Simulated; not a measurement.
# Tb2Mn2Si2, r2SCAN: a self-consistent calculation at fixed positions

Program: an electronic-structure code (development build), plane waves with its own PAW datasets. The cell matches entry 1540847 of the Crystallography Open Database, at 1.044 times its volume per atom.

## Input

Lengths are in Å, energies in eV and positions fractional. Keys for the starting density, mixing and convergence are left out.

```yaml
crystal:
  lattice:
    - [4.065366, 0.0, 0.0]
    - [0.0, 4.065366, 0.0]
    - [0.0, 0.0, 7.235884]
  atoms:
    - { symbol: Tb, position: [0.0, 0.5, 0.666] }
    - { symbol: Tb, position: [0.5, 0.0, 0.334] }
    - { symbol: Mn, position: [0.0, 0.0, 0.0] }
    - { symbol: Mn, position: [0.5, 0.5, 0.0] }
    - { symbol: Si, position: [0.0, 0.5, 0.216] }
    - { symbol: Si, position: [0.5, 0.0, 0.784] }
kpoints:
  mp_grid: { grid: [5, 5, 3], shift: [0.0, 0.0, 0.0] }
magnetization:
  spin_polarized: false
scf:
  occupations: { method: cold, width: 0.0946 }
hamiltonian:
  pseudopotentials: { kind: paw }
  xc: r2scan
basis:
  ecutwfc: 500
```

## Result

- Free energy: -28989.2176 eV per cell, -4831.5363 eV per atom (its zero depends on the PAW datasets)
- Energy extrapolated to zero smearing: -28989.2167 eV per cell
- Valence electrons: 76
- k-points at the start of the run: 38 (the crystal's symmetry wasn't imposed)
- Spin: not polarised

Electrons near each atom are the smooth valence density's integral over a sphere (radii in Å: Tb 1.40, Mn 1.40, Si 1.40). The spheres may overlap, only waves up to 11 Å⁻¹ are summed, and the values aren't ionic charges.

| Atom | Electrons |
|---|---|
| Tb 1 | 16.79 |
| Tb 2 | 16.79 |
| Mn 3 | 14.46 |
| Mn 4 | 14.46 |
| Si 5 | 3.44 |
| Si 6 | 3.44 |

Long-wave Fourier components of the smooth valence density, as its integral over the cell times exp(-iG·r), in electrons:

| h k l | d, Å | Re | Im |
|---|---|---|---|
| 0 0 1 | 7.236 | 12.2 | 0.00 |
| 0 0 2 | 3.618 | 6.84 | 0.00 |
| 0 1 1 | 3.544 | 0.00 | -19.2 |
| 0 1 -1 | 3.544 | 0.00 | 19.2 |
| 1 0 1 | 3.544 | 0.00 | 19.2 |
| 1 0 -1 | 3.544 | 0.00 | -19.2 |
| 1 1 0 | 2.875 | -4.04 | 0.00 |
| 1 -1 0 | 2.875 | -4.03 | 0.00 |
| 0 1 2 | 2.703 | 0.00 | 19.0 |
| 0 1 -2 | 2.703 | 0.00 | -19.0 |
| 1 0 2 | 2.703 | 0.00 | -19.0 |
| 1 0 -2 | 2.703 | 0.00 | 19.0 |
| 1 1 1 | 2.671 | 29.5 | 0.00 |
| 1 1 -1 | 2.671 | 29.5 | 0.00 |

This state isn't known to be the ground state.
